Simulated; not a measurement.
# YGe2Rh2, a composed functional: a self-consistent calculation at fixed positions

Program: an electronic-structure code (development build), plane waves with its own PAW datasets. The cell is strained, with displaced atoms. It was generated, and needn't be a real material.

## Input

Lengths are in Å, energies in eV and positions fractional. Keys for the starting density, mixing and convergence are left out.

```yaml
crystal:
  lattice:
    - [-0.0649, 3.977518, 0.038483]
    - [3.968199, -0.0649, 0.147085]
    - [1.768698, 1.908441, -4.874714]
  atoms:
    - { symbol: "Y", position: [0.010908, 0.012902, 0.01862] }
    - { symbol: Ge, position: [0.402937, 0.357605, 0.266992] }
    - { symbol: Ge, position: [0.603448, 0.637056, 0.743881] }
    - { symbol: Rh, position: [0.801873, 0.251142, 0.469814], spin: 1.0 }
    - { symbol: Rh, position: [0.24903, 0.716785, 0.510599], spin: 1.0 }
kpoints:
  mp_grid: { grid: [3, 3, 2], shift: [0, 0, 0] }
magnetization:
  spin_polarized: true
scf:
  occupations: { method: fermi_dirac }
hamiltonian:
  pseudopotentials: { kind: paw }
  xc:
    exchange: pbe
    correlation: pbe
    exx: { coeff: 0.255, omega: 0.174 }
basis:
  ecutwfc: 420
```

## Result

The hybrid ran on the mesh above. Its free energy and density were then corrected to a 5×5×4 mesh, by adding the change that a PBE run showed between the two meshes.

- Free energy: -25256.1908 eV per cell, -5051.2382 eV per atom (its zero depends on the PAW datasets)
- Valence electrons: 73
- k-points at the start of the run: 10
- Spin: collinear, with every site's spin moment under 0.01 μB

Electrons near each atom are the smooth valence density's integral over a sphere (radii in Å: Y 1.40, Ge 1.40, Rh 1.40). The spheres may overlap, only waves up to 11 Å⁻¹ are summed, and the values aren't ionic charges.

| Atom | Electrons |
|---|---|
| Y 1 | 8.91 |
| Ge 2 | 14.05 |
| Ge 3 | 13.71 |
| Rh 4 | 16.95 |
| Rh 5 | 16.97 |

Long-wave Fourier components of the smooth valence density, as its integral over the cell times exp(-iG·r), in electrons:

| h k l | d, Å | Re | Im |
|---|---|---|---|
| 0 0 1 | 4.957 | -22.0 | -2.63 |
| 0 1 0 | 3.774 | -10.0 | -1.06 |
| 1 0 0 | 3.717 | -6.84 | -0.76 |
| 1 0 1 | 3.663 | -5.92 | -0.48 |
| 0 1 1 | 3.586 | -9.64 | -1.08 |
| 1 -1 0 | 2.853 | 3.16 | 4.75 |
| 1 1 1 | 2.759 | 2.94 | -1.97 |
| 0 1 -1 | 2.635 | 23.5 | 1.07 |
| 1 0 -1 | 2.568 | 10.4 | 1.57 |
| 1 0 2 | 2.515 | 17.5 | -2.53 |
| 1 -1 1 | 2.515 | 16.4 | -3.66 |
| 1 1 0 | 2.482 | 22.2 | -1.61 |
| 0 0 2 | 2.478 | 3.89 | 2.36 |
| 0 1 2 | 2.449 | 18.9 | -1.30 |

This state isn't known to be the ground state.
